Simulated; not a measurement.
# Y2Ir4, PBE: a self-consistent calculation at fixed positions

Program: an electronic-structure code (development build), plane waves with its own PAW datasets. The cell is a known structure type with other elements put in, at an estimated volume. It was generated, and needn't be a real material.

## Input

Lengths are in Å, energies in eV and positions fractional. Keys for the starting density, mixing and convergence are left out.

```yaml
crystal:
  lattice:
    - [0.0, 3.706381, 3.706381]
    - [3.706381, 0.0, 3.706381]
    - [3.706381, 3.706381, 0.0]
  atoms:
    - { symbol: "Y", position: [0.0, 0.0, 0.0] }
    - { symbol: "Y", position: [0.25, 0.25, 0.25] }
    - { symbol: Ir, position: [0.625, 0.625, 0.625] }
    - { symbol: Ir, position: [0.125, 0.625, 0.625] }
    - { symbol: Ir, position: [0.625, 0.625, 0.125] }
    - { symbol: Ir, position: [0.625, 0.125, 0.625] }
kpoints:
  mp_grid: { grid: [4, 4, 4], shift: [0.0, 0.0, 0.0] }
magnetization:
  spin_polarized: false
scf:
  occupations: { method: gaussian, width: 0.0155 }
  lower_state_search: "off"
hamiltonian:
  pseudopotentials: { kind: paw }
  xc: pbe
basis:
  ecutwfc: 420
```

## Result

- Free energy: -55443.0336 eV per cell, -9240.5056 eV per atom (its zero depends on the PAW datasets)
- Energy extrapolated to zero smearing: -55443.0332 eV per cell
- Valence electrons: 90
- k-points at the start of the run: 8
- Spin: not polarised

Electrons near each atom are the smooth valence density's integral over a sphere (radii in Å: Y 1.40, Ir 1.40). The spheres may overlap, only waves up to 11 Å⁻¹ are summed, and the values aren't ionic charges.

| Atom | Electrons |
|---|---|
| Y 1 | 9.07 |
| Y 2 | 9.07 |
| Ir 3 | 16.30 |
| Ir 4 | 16.30 |
| Ir 5 | 16.30 |
| Ir 6 | 16.30 |

Long-wave Fourier components of the smooth valence density, as its integral over the cell times exp(-iG·r), in electrons:

| h k l | d, Å | Re | Im |
|---|---|---|---|
| 0 0 1 | 4.280 | -10.9 | 10.9 |
| 0 1 0 | 4.280 | -10.9 | 10.9 |
| 1 0 0 | 4.280 | -10.9 | 10.9 |
| 1 1 1 | 4.280 | -10.9 | -10.9 |
| 1 2 1 | 2.621 | 8.70 | 0.00 |
| 2 1 1 | 2.621 | 8.70 | 0.00 |
| 0 1 -1 | 2.621 | 8.70 | 0.00 |
| 1 0 -1 | 2.621 | 8.70 | 0.00 |
| 1 1 2 | 2.621 | 8.70 | 0.00 |
| 1 -1 0 | 2.621 | 8.70 | 0.00 |
| 0 1 2 | 2.235 | 13.2 | 13.2 |
| 0 2 1 | 2.235 | 13.2 | 13.2 |
| 1 0 2 | 2.235 | 13.2 | 13.2 |
| 1 1 -1 | 2.235 | 13.2 | -13.2 |

This state isn't known to be the ground state.
